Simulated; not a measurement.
# Pb2Cl2F2, RPBE: a self-consistent calculation at fixed positions

Program: an electronic-structure code (development build), plane waves with its own PAW datasets. The cell is a slab in vacuum. It was generated, and needn't be a real material.

## Input

Lengths are in Å, energies in eV and positions fractional. Keys for the starting density, mixing and convergence are left out.

```yaml
crystal:
  lattice:
    - [4.110913, 0.0, 0.0]
    - [0.138496, -4.084699, 0.0]
    - [0.0, 0.0, 22.66533428]
  atoms:
    - { symbol: Pb, position: [0.518141, 0.017596, 0.43710485] }
    - { symbol: Pb, position: [0.052645, 0.538844, 0.62497796] }
    - { symbol: Cl, position: [0.52344, 0.035896, 0.58148178] }
    - { symbol: Cl, position: [0.998965, 0.525353, 0.48748977] }
    - { symbol: F, position: [0.489908, 0.499968, 0.37511563] }
    - { symbol: F, position: [0.003305, 0.003195, 0.37502205] }
kpoints:
  mp_grid: { grid: [5, 5, 1], shift: [0.0, 0.5, 0.0] }
magnetization:
  spin_polarized: false
scf:
  occupations: { method: gaussian, width: 0.0261 }
  lower_state_search: "off"
hamiltonian:
  pseudopotentials: { kind: paw }
  xc: rpbe
efield:
  axis: 3
  dipole_correction: true
basis:
  ecutwfc: 420
```

## Result

- Free energy: -27631.5655 eV per cell, -4605.2609 eV per atom (its zero depends on the PAW datasets)
- Energy extrapolated to zero smearing: -27631.5639 eV per cell
- Valence electrons: 56
- k-points at the start of the run: 13
- Spin: not polarised

Electrons near each atom are the smooth valence density's integral over a sphere (radii in Å: Pb 1.40, Cl 1.28, F 0.96). The spheres may overlap, only waves up to 11 Å⁻¹ are summed, and the values aren't ionic charges.

| Atom | Electrons |
|---|---|
| Pb 1 | 11.72 |
| Pb 2 | 11.76 |
| Cl 3 | 6.15 |
| Cl 4 | 6.15 |
| F 5 | 6.55 |
| F 6 | 6.55 |

Long-wave Fourier components of the smooth valence density, as its integral over the cell times exp(-iG·r), in electrons:

| h k l | d, Å | Re | Im |
|---|---|---|---|
| 0 0 1 | 22.665 | -45.2 | -2.72 |
| 0 0 2 | 11.333 | 19.3 | 5.41 |
| 0 0 3 | 7.555 | 7.34 | -7.36 |
| 0 0 4 | 5.666 | -21.6 | 7.78 |
| 0 0 5 | 4.533 | 19.5 | -6.70 |
| 1 0 0 | 4.109 | -0.34 | -1.79 |
| 0 1 0 | 4.085 | 0.05 | 0.82 |
| 1 0 1 | 4.043 | 3.51 | 8.02 |
| 1 0 -1 | 4.043 | -0.21 | -6.21 |
| 0 1 1 | 4.020 | -2.97 | -7.76 |
| 0 1 -1 | 4.020 | 0.06 | 6.97 |
| 1 0 2 | 3.862 | -6.84 | -9.27 |
| 1 0 -2 | 3.862 | -1.61 | 11.5 |
| 0 1 2 | 3.843 | 6.30 | 10.2 |

This state isn't known to be the ground state.
